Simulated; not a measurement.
# SrCoIr3, a composed functional: a self-consistent calculation at fixed positions

Program: an electronic-structure code (development build), plane waves with its own PAW datasets. The cell is a known structure type with other elements put in, at an estimated volume. It was generated, and needn't be a real material.

## Input

Lengths are in Å, energies in eV and positions fractional. Keys for the starting density, mixing and convergence are left out.

```yaml
crystal:
  lattice:
    - [4.11699, 0.0, 0.0]
    - [0.0, 4.11699, 0.0]
    - [0.0, 0.0, 4.11699]
  atoms:
    - { symbol: Sr, position: [0.0, 0.0, 0.0] }
    - { symbol: Co, position: [0.5, 0.5, 0.5] }
    - { symbol: Ir, position: [0.5, 0.5, 0.0] }
    - { symbol: Ir, position: [0.0, 0.5, 0.5] }
    - { symbol: Ir, position: [0.5, 0.0, 0.5] }
kpoints:
  mp_grid: { grid: [5, 5, 5], shift: [0.0, 0.0, 0.0] }
magnetization:
  spin_polarized: false
scf:
  occupations: { method: tetrahedron }
  lower_state_search: "off"
hamiltonian:
  pseudopotentials: { kind: paw }
  xc: { exchange: { rpbe: 0.36, rpw86: 0.64 }, correlation: lyp }
basis:
  ecutwfc: 420
```

## Result

- Free energy: -44629.3815 eV per cell, -8925.8763 eV per atom (its zero depends on the PAW datasets)
- Valence electrons: 78
- k-points at the start of the run: 10
- Spin: not polarised

Electrons near each atom are the smooth valence density's integral over a sphere (radii in Å: Sr 1.40, Co 1.39, Ir 1.40). The spheres may overlap, only waves up to 11 Å⁻¹ are summed, and the values aren't ionic charges.

| Atom | Electrons |
|---|---|
| Sr 1 | 8.55 |
| Co 2 | 20.66 |
| Ir 3 | 16.74 |
| Ir 4 | 16.74 |
| Ir 5 | 16.74 |

Long-wave Fourier components of the smooth valence density, as its integral over the cell times exp(-iG·r), in electrons:

| h k l | d, Å | Re | Im |
|---|---|---|---|
| 0 0 1 | 4.117 | -20.5 | 0.00 |
| 0 1 0 | 4.117 | -20.5 | 0.00 |
| 1 0 0 | 4.117 | -20.5 | 0.00 |
| 0 1 1 | 2.911 | 7.22 | 0.00 |
| 0 1 -1 | 2.911 | 7.22 | 0.00 |
| 1 0 1 | 2.911 | 7.22 | 0.00 |
| 1 0 -1 | 2.911 | 7.22 | 0.00 |
| 1 1 0 | 2.911 | 7.22 | 0.00 |
| 1 -1 0 | 2.911 | 7.22 | 0.00 |
| 1 1 1 | 2.377 | 15.1 | 0.00 |
| 1 1 -1 | 2.377 | 15.1 | 0.00 |
| 1 -1 1 | 2.377 | 15.1 | 0.00 |
| 1 -1 -1 | 2.377 | 15.1 | 0.00 |
| 0 0 2 | 2.058 | 30.3 | 0.00 |

This state isn't known to be the ground state.
